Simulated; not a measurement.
# Pt4Zr4Ge4, a composed functional: a self-consistent calculation at fixed positions

Program: an electronic-structure code (development build), plane waves with its own PAW datasets. The cell is disordered. It was generated, and needn't be a real material.

## Input

Lengths are in Å, energies in eV and positions fractional. Keys for the starting density, mixing and convergence are left out.

```yaml
crystal:
  lattice:
    - [5.18934, 1.155428, -0.486725]
    - [-0.06351, 5.841078, 0.209177]
    - [0.500961, 0.236638, 6.964938]
  atoms:
    - { symbol: Pt, position: [0.069612, 0.296181, 0.735699] }
    - { symbol: Pt, position: [0.750657, 0.862462, 0.238148] }
    - { symbol: Pt, position: [0.876702, 0.464773, 0.414326] }
    - { symbol: Pt, position: [0.886554, 0.977782, 0.909291] }
    - { symbol: Zr, position: [0.086077, 0.533492, 0.059629] }
    - { symbol: Zr, position: [0.620364, 0.650424, 0.760303] }
    - { symbol: Zr, position: [0.04195, 0.834159, 0.565214] }
    - { symbol: Zr, position: [0.631151, 0.324194, 0.109542] }
    - { symbol: Ge, position: [0.36935, 0.858773, 0.049559] }
    - { symbol: Ge, position: [0.400516, 0.576902, 0.375802] }
    - { symbol: Ge, position: [0.124984, 0.125241, 0.264556] }
    - { symbol: Ge, position: [0.462511, 0.994799, 0.489277] }
kpoints:
  mp_grid: { grid: [4, 3, 3], shift: [0.5, 0.0, 0.0] }
magnetization:
  spin_polarized: false
scf:
  occupations: { method: fermi_dirac, width: 0.0138 }
  lower_state_search: "off"
hamiltonian:
  pseudopotentials: { kind: paw }
  xc: { exchange: { b88: 0.87, rpw86: 0.13 }, correlation: pbe }
basis:
  ecutwfc: 420
```

## Result

- Free energy: -84311.2589 eV per cell, -7025.9382 eV per atom (its zero depends on the PAW datasets)
- Energy extrapolated to zero smearing: -84311.2560 eV per cell
- Valence electrons: 176
- k-points at the start of the run: 18
- Spin: not polarised

Electrons near each atom are the smooth valence density's integral over a sphere (radii in Å: Pt 1.40, Zr 1.40, Ge 1.40). The spheres may overlap, only waves up to 11 Å⁻¹ are summed, and the values aren't ionic charges.

| Atom | Electrons |
|---|---|
| Pt 1 | 17.09 |
| Pt 2 | 17.54 |
| Pt 3 | 17.45 |
| Pt 4 | 17.35 |
| Zr 5 | 10.39 |
| Zr 6 | 10.18 |
| Zr 7 | 10.31 |
| Zr 8 | 10.32 |
| Ge 9 | 13.32 |
| Ge 10 | 13.29 |
| Ge 11 | 13.49 |
| Ge 12 | 13.32 |

Long-wave Fourier components of the smooth valence density, as the integral over the cell of the density times exp(-iG·r), in electrons:

| h k l | d, Å | Re | Im |
|---|---|---|---|
| 0 0 1 | 6.968 | -2.66 | -22.1 |
| 0 1 0 | 5.709 | 9.28 | 12.2 |
| 1 0 0 | 5.226 | 18.5 | 7.71 |
| 0 1 1 | 4.583 | 17.9 | 0.76 |
| 1 1 0 | 4.318 | -9.74 | -21.1 |
| 0 1 -1 | 4.266 | 5.56 | 1.37 |
| 1 0 -1 | 4.239 | 1.54 | -8.65 |
| 1 0 1 | 4.125 | 5.08 | 16.6 |
| 1 1 1 | 3.724 | 15.3 | 13.1 |
| 1 1 -1 | 3.619 | 10.5 | 11.7 |
| 1 -1 0 | 3.514 | 5.04 | 18.7 |
| 0 0 2 | 3.484 | -0.38 | 9.90 |
| 1 -1 -1 | 3.222 | 10.7 | 5.14 |
| 0 1 2 | 3.075 | 3.85 | 8.12 |

This state isn't known to be the ground state.
